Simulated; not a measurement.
# SnHgK2Se3, PBE: a self-consistent calculation at fixed positions

Program: an electronic-structure code (development build), plane waves with its own PAW datasets. The cell is a crystal's, with a point defect. It was generated, and needn't be a real material.

## Input

Lengths are in Å, energies in eV and positions fractional. Keys for the starting density, mixing and convergence are left out.

```yaml
crystal:
  lattice:
    - [-3.943003, 4.044639, 3.4279]
    - [4.054149, -3.98139, 3.483506]
    - [3.903458, 3.941845, -3.354473]
  atoms:
    - { symbol: Sn, position: [0.467873, 0.479582, 0.974837] }
    - { symbol: Hg, position: [0.990809, 0.953542, 0.037019] }
    - { symbol: K, position: [0.514467, 0.970979, 0.503887] }
    - { symbol: K, position: [0.939053, 0.411402, 0.416031] }
    - { symbol: Se, position: [0.350166, 0.980049, 0.933678] }
    - { symbol: Se, position: [0.959888, 0.907764, 0.358448] }
    - { symbol: Se, position: [0.120775, 0.453388, 0.00171] }
kpoints:
  mp_grid: { grid: [4, 4, 3], shift: [0.0, 0.0, 0.5] }
magnetization:
  spin_polarized: false
scf:
  occupations: { method: gaussian, width: 0.0121 }
  lower_state_search: "off"
hamiltonian:
  pseudopotentials: { kind: paw }
  xc: pbe
basis:
  ecutwfc: 420
```

## Result

- Free energy: -39322.8232 eV per cell, -5617.5462 eV per atom (its zero depends on the PAW datasets)
- Energy extrapolated to zero smearing: -39322.8232 eV per cell
- Valence electrons: 100
- k-points at the start of the run: 26
- Spin: not polarised

Electrons near each atom are the smooth valence density's integral over a sphere (radii in Å: Sn 1.40, Hg 1.40, K 1.40, Se 1.40). The spheres may overlap, only waves up to 11 Å⁻¹ are summed, and the values aren't ionic charges.

| Atom | Electrons |
|---|---|
| Sn 1 | 12.30 |
| Hg 2 | 18.77 |
| K 3 | 7.85 |
| K 4 | 7.83 |
| Se 5 | 14.97 |
| Se 6 | 15.26 |
| Se 7 | 15.18 |

Long-wave Fourier components of the smooth valence density, as its integral over the cell times exp(-iG·r), in electrons:

| h k l | d, Å | Re | Im |
|---|---|---|---|
| 1 -1 0 | 5.665 | 10.8 | -2.53 |
| 0 0 1 | 5.606 | 33.0 | -11.0 |
| 0 1 0 | 5.301 | 18.2 | 6.31 |
| 1 0 0 | 5.273 | 20.8 | -15.5 |
| 0 1 -1 | 5.177 | -9.94 | 3.61 |
| 1 0 -1 | 5.134 | -8.26 | -3.18 |
| 1 -1 1 | 3.993 | 13.7 | -11.7 |
| 1 -1 -1 | 3.977 | 13.0 | 11.4 |
| 1 1 -1 | 3.454 | -0.81 | 10.7 |
| 0 1 1 | 3.203 | -0.25 | -6.53 |
| 1 -2 0 | 3.202 | 2.61 | -34.5 |
| 1 0 1 | 3.201 | 7.92 | -39.5 |
| 2 -1 0 | 3.183 | 16.2 | 13.9 |
| 1 -2 1 | 3.178 | -13.4 | -32.3 |

This state isn't known to be the ground state.
